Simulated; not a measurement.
# O2Tm2Cl2, PBE0: a self-consistent calculation at fixed positions

Program: an electronic-structure code (development build), plane waves with its own PAW datasets. The cell is a known structure type with other elements put in, at an estimated volume. It was generated, and needn't be a real material.

## Input

Lengths are in Å, energies in eV and positions fractional. Keys for the starting density, mixing and convergence are left out.

```yaml
crystal:
  lattice:
    - [3.79608405, 0.0, 0.0]
    - [0.0, 3.79608405, 0.0]
    - [0.0, 0.0, 6.41042721]
  atoms:
    - { symbol: O, position: [0.0, 0.0, 0.0] }
    - { symbol: O, position: [0.5, 0.5, 0.0] }
    - { symbol: Tm, position: [0.0, 0.5, 0.17], spin: 2.0 }
    - { symbol: Tm, position: [0.5, 0.0, 0.83], spin: -2.0 }
    - { symbol: Cl, position: [0.0, 0.5, 0.63] }
    - { symbol: Cl, position: [0.5, 0.0, 0.37] }
kpoints:
  mp_grid: { grid: [5, 5, 3], shift: [0, 0, 0] }
magnetization:
  spin_polarized: true
scf:
  occupations: { method: fermi_dirac }
hamiltonian:
  pseudopotentials: { kind: paw }
  xc: pbe0
basis:
  ecutwfc: 420
```

## Result

- Free energy: -29126.0960 eV per cell, -4854.3493 eV per atom (its zero depends on the PAW datasets)
- Energy extrapolated to zero smearing: -29126.0960 eV per cell
- Valence electrons: 72
- k-points at the start of the run: 12
- Spin: collinear
- Total spin moment of the cell: about 0.0 μB

Electrons near each atom are the smooth valence density's integral over a sphere (radii in Å: O 0.95, Tm 1.40, Cl 1.28). The spheres may overlap, only waves up to 11 Å⁻¹ are summed, and the values aren't ionic charges. The spin moments are the program's own, from other spheres that don't overlap.

| Atom | Electrons | Spin moment, μB |
|---|---|---|
| O 1 | 5.86 | 0.00 |
| O 2 | 5.86 | 0.00 |
| Tm 3 | 20.88 | 1.97 |
| Tm 4 | 20.88 | -1.97 |
| Cl 5 | 6.33 | 0.00 |
| Cl 6 | 6.33 | 0.00 |

Long-wave Fourier components of the smooth valence density, as its integral over the cell times exp(-iG·r), in electrons:

| h k l | d, Å | Re | Im |
|---|---|---|---|
| 0 0 1 | 6.410 | 23.1 | 0.00 |
| 0 1 1 | 3.266 | 0.00 | 22.8 |
| 0 1 -1 | 3.266 | 0.00 | -22.8 |
| 1 0 1 | 3.266 | 0.00 | -22.8 |
| 1 0 -1 | 3.266 | 0.00 | 22.8 |
| 0 0 2 | 3.205 | -8.17 | 0.00 |
| 1 1 0 | 2.684 | -26.5 | 0.00 |
| 1 -1 0 | 2.684 | -26.5 | 0.00 |
| 1 1 1 | 2.476 | -1.81 | 0.00 |
| 1 1 -1 | 2.476 | -1.81 | 0.00 |
| 1 -1 1 | 2.476 | -1.81 | 0.00 |
| 1 -1 -1 | 2.476 | -1.81 | 0.00 |
| 0 1 2 | 2.449 | 0.00 | 28.0 |
| 0 1 -2 | 2.449 | 0.00 | -28.0 |

This state isn't known to be the ground state. A hybrid can settle in a wrong state on a partly filled d or f shell, so these values are doubtful.
